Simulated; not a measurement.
# Tm2Ni2Sb2, PBE: a self-consistent calculation at fixed positions

Program: an electronic-structure code (development build), plane waves with its own PAW datasets. The cell is strained, with displaced atoms. It was generated, and needn't be a real material.

## Input

Lengths are in Å, energies in eV and positions fractional. Keys for the starting density, mixing and convergence are left out.

```yaml
crystal:
  lattice:
    - [-3.164548, 6.32746, 3.164646]
    - [3.162669, -0.001302, 3.165371]
    - [3.161912, 3.162684, -0.000545]
  atoms:
    - { symbol: Tm, position: [0.242696, 0.805129, 0.462305] }
    - { symbol: Tm, position: [0.742203, 0.213544, 0.575504] }
    - { symbol: Ni, position: [0.128065, 0.343467, 0.27677] }
    - { symbol: Ni, position: [0.630195, 0.84344, 0.274417] }
    - { symbol: Sb, position: [0.992258, 0.998215, 0.002316] }
    - { symbol: Sb, position: [0.508373, 0.442513, 0.961243] }
kpoints:
  mp_grid: { grid: [3, 5, 5], shift: [0.5, 0.5, 0.5] }
magnetization:
  spin_polarized: true
scf:
  occupations: { method: fermi_dirac }
hamiltonian:
  pseudopotentials: { kind: paw }
  xc: pbe
basis:
  ecutwfc: 420
```

## Result

- Free energy: -50474.7140 eV per cell, -8412.4523 eV per atom (its zero depends on the PAW datasets)
- Energy extrapolated to zero smearing: -50474.4687 eV per cell
- Valence electrons: 112
- k-points at the start of the run: 38
- Spin: collinear
- Total spin moment of the cell: about 3.3 μB

Electrons near each atom are the smooth valence density's integral over a sphere (radii in Å: Tm 1.40, Ni 1.38, Sb 1.40). The spheres may overlap, only waves up to 11 Å⁻¹ are summed, and the values aren't ionic charges. The spin moments are the program's own, from other spheres that don't overlap.

| Atom | Electrons | Spin moment, μB |
|---|---|---|
| Tm 1 | 20.99 | 1.50 |
| Tm 2 | 21.05 | 1.50 |
| Ni 3 | 17.74 | 0.12 |
| Ni 4 | 17.81 | 0.10 |
| Sb 5 | 13.28 | 0.01 |
| Sb 6 | 13.35 | 0.01 |

Long-wave Fourier components of the smooth valence density, as its integral over the cell times exp(-iG·r), in electrons:

| h k l | d, Å | Re | Im |
|---|---|---|---|
| 1 0 0 | 7.308 | 0.10 | 1.53 |
| 0 1 0 | 3.818 | 10.8 | -4.27 |
| 1 0 1 | 3.815 | -12.1 | -0.73 |
| 0 1 1 | 3.814 | 4.42 | -6.32 |
| 1 -1 0 | 3.654 | -6.82 | 21.6 |
| 2 0 0 | 3.654 | -15.7 | -33.0 |
| 0 0 1 | 3.653 | -16.9 | -23.1 |
| 1 1 1 | 3.652 | -15.8 | 40.1 |
| 1 1 0 | 3.166 | 21.6 | -1.78 |
| 2 0 1 | 3.163 | 21.5 | 7.24 |
| 1 -1 -1 | 3.163 | 20.1 | 3.80 |
| 2 -1 0 | 2.904 | -7.86 | 3.57 |
| 1 0 -1 | 2.904 | 10.7 | 5.14 |
| 2 1 1 | 2.903 | -1.12 | -3.08 |

This state isn't known to be the ground state. An open f shell has many self-consistent states, and a run often ends in a higher one.
